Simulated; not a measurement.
# Lu2Eu2Cu2S6, PBE: a self-consistent calculation at fixed positions

Program: an electronic-structure code (development build), plane waves with its own PAW datasets. The cell is a known structure type with other elements put in, then strained and with its atoms displaced. It was generated, and needn't be a real material.

## Input

Lengths are in Å, energies in eV and positions fractional. Keys for the starting density, mixing and convergence are left out.

```yaml
crystal:
  lattice:
    - [3.99316, -0.049611, -0.079172]
    - [2.078717, -6.545464, 0.071783]
    - [0.20285, 0.172348, -10.655792]
  atoms:
    - { symbol: Lu, position: [0.022086, 0.989545, 0.987242] }
    - { symbol: Lu, position: [0.021593, 0.961818, 0.498377] }
    - { symbol: Eu, position: [0.785564, 0.518898, 0.752447] }
    - { symbol: Eu, position: [0.273496, 0.493202, 0.253363] }
    - { symbol: Cu, position: [0.525114, 0.02791, 0.766413] }
    - { symbol: Cu, position: [0.482362, 0.947913, 0.269148] }
    - { symbol: S, position: [0.407148, 0.238002, 0.950089] }
    - { symbol: S, position: [0.606145, 0.72356, 0.447124] }
    - { symbol: S, position: [0.63796, 0.710129, 0.074333] }
    - { symbol: S, position: [0.369271, 0.284901, 0.561865] }
    - { symbol: S, position: [0.11509, 0.834902, 0.738611] }
    - { symbol: S, position: [0.89556, 0.188359, 0.245742] }
kpoints:
  mp_grid: { grid: [5, 3, 2], shift: [0.5, 0.0, 0.0] }
magnetization:
  spin_polarized: false
scf:
  occupations: { method: fermi_dirac }
  lower_state_search: "off"
hamiltonian:
  pseudopotentials: { kind: paw }
  xc: pbe
basis:
  ecutwfc: 420
```

## Result

- Free energy: -65664.3423 eV per cell, -5472.0285 eV per atom (its zero depends on the PAW datasets)
- Energy extrapolated to zero smearing: -65663.4161 eV per cell
- Valence electrons: 158
- k-points at the start of the run: 16
- Spin: not polarised

Electrons near each atom are the smooth valence density's integral over a sphere (radii in Å: Lu 1.40, Eu 1.40, Cu 1.40, S 1.32). The spheres may overlap, only waves up to 11 Å⁻¹ are summed, and the values aren't ionic charges.

| Atom | Electrons |
|---|---|
| Lu 1 | 22.81 |
| Lu 2 | 22.84 |
| Eu 3 | 14.70 |
| Eu 4 | 14.70 |
| Cu 5 | 18.55 |
| Cu 6 | 18.38 |
| S 7 | 5.40 |
| S 8 | 5.44 |
| S 9 | 5.29 |
| S 10 | 5.22 |
| S 11 | 5.48 |
| S 12 | 5.36 |

Long-wave Fourier components of the smooth valence density, as the integral over the cell of the density times exp(-iG·r), in electrons:

| h k l | d, Å | Re | Im |
|---|---|---|---|
| 0 0 1 | 10.645 | -0.90 | 1.16 |
| 0 1 0 | 6.516 | 51.4 | 10.0 |
| 0 1 -1 | 5.644 | -3.36 | -9.04 |
| 0 1 1 | 5.476 | 5.90 | -2.13 |
| 0 0 2 | 5.322 | -13.6 | 10.1 |
| 0 1 -2 | 4.193 | 28.1 | -8.11 |
| 0 1 2 | 4.055 | 26.7 | 12.9 |
| 1 1 0 | 3.843 | 4.67 | -1.40 |
| 1 0 0 | 3.788 | 2.16 | -4.52 |
| 1 1 1 | 3.648 | 2.41 | -6.22 |
| 1 0 1 | 3.623 | -17.8 | 7.41 |
| 1 1 -1 | 3.583 | -3.38 | 1.73 |
| 0 0 3 | 3.548 | 0.29 | 3.37 |
| 1 0 -1 | 3.516 | 18.0 | -3.42 |

This state isn't known to be the ground state. Spin polarisation was switched off, and a magnetic state may lie much lower.
